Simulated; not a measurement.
# Mn2F6K2, PBE +U: a self-consistent calculation at fixed positions

Program: an electronic-structure code (development build), plane waves with its own PAW datasets. The cell is a known structure type with other elements put in, at an estimated volume. It was generated, and needn't be a real material.

## Input

Lengths are in Å, energies in eV and positions fractional. Keys for the starting density, mixing and convergence are left out.

```yaml
crystal:
  lattice:
    - [0.0, 4.36875067, 4.36875067]
    - [4.36875067, 0.0, 4.36875067]
    - [4.36875067, 4.36875067, 0.0]
  atoms:
    - { symbol: Mn, position: [0.0, 0.0, 0.0], spin: 5.0 }
    - { symbol: Mn, position: [0.5, 0.5, 0.5], spin: -5.0 }
    - { symbol: F, position: [0.75, 0.25, 0.25] }
    - { symbol: F, position: [0.25, 0.75, 0.75] }
    - { symbol: F, position: [0.25, 0.75, 0.25] }
    - { symbol: F, position: [0.75, 0.25, 0.75] }
    - { symbol: F, position: [0.25, 0.25, 0.75] }
    - { symbol: F, position: [0.75, 0.75, 0.25] }
    - { symbol: K, position: [0.25, 0.25, 0.25] }
    - { symbol: K, position: [0.75, 0.75, 0.75] }
kpoints:
  mp_grid: { grid: [4, 4, 4], shift: [0.0, 0.0, 0.0] }
magnetization:
  spin_polarized: true
scf:
  occupations: { method: fermi_dirac, width: 0.0576 }
hamiltonian:
  pseudopotentials: { kind: paw }
  xc: pbe
  hubbard:
    projectors: all-electron-ortho-atomic
    sites: [{ species: Mn, l: d, u_eff: 2.18 }]
basis:
  ecutwfc: 420
```

## Result

- Free energy: -15731.6846 eV per cell, -1573.1685 eV per atom (its zero depends on the PAW datasets)
- Energy extrapolated to zero smearing: -15731.6846 eV per cell
- Valence electrons: 90
- k-points at the start of the run: 8
- Spin: collinear
- Total spin moment of the cell: about 0.0 μB

Electrons near each atom are the smooth valence density's integral over a sphere (radii in Å: Mn 1.40, F 0.96, K 1.40). The spheres may overlap, only waves up to 11 Å⁻¹ are summed, and the values aren't ionic charges. The spin moments are the program's own, from other spheres that don't overlap.

| Atom | Electrons | Spin moment, μB |
|---|---|---|
| Mn 1 | 13.88 | 4.27 |
| Mn 2 | 13.88 | -4.27 |
| F 3 | 6.69 | 0.00 |
| F 4 | 6.69 | 0.00 |
| F 5 | 6.69 | 0.00 |
| F 6 | 6.69 | 0.00 |
| F 7 | 6.69 | 0.00 |
| F 8 | 6.69 | 0.00 |
| K 9 | 7.79 | 0.00 |
| K 10 | 7.79 | 0.00 |

Long-wave Fourier components of the smooth valence density, as its integral over the cell times exp(-iG·r), in electrons:

| h k l | d, Å | Re | Im |
|---|---|---|---|
| 0 1 1 | 4.369 | 23.9 | 0.00 |
| 1 0 1 | 4.369 | 23.9 | 0.00 |
| 1 1 0 | 4.369 | 23.9 | 0.00 |
| 0 1 -1 | 3.089 | 20.0 | 0.00 |
| 1 0 -1 | 3.089 | 20.0 | 0.00 |
| 1 1 2 | 3.089 | 20.0 | 0.00 |
| 1 2 1 | 3.089 | 20.0 | 0.00 |
| 1 -1 0 | 3.089 | 20.0 | 0.00 |
| 2 1 1 | 3.089 | 20.0 | 0.00 |
| 0 0 2 | 2.522 | -19.6 | 0.00 |
| 0 2 0 | 2.522 | -19.6 | 0.00 |
| 2 0 0 | 2.522 | -19.6 | 0.00 |
| 2 2 2 | 2.522 | -19.6 | 0.00 |
| 0 2 2 | 2.184 | 49.7 | 0.00 |

This state isn't known to be the ground state.
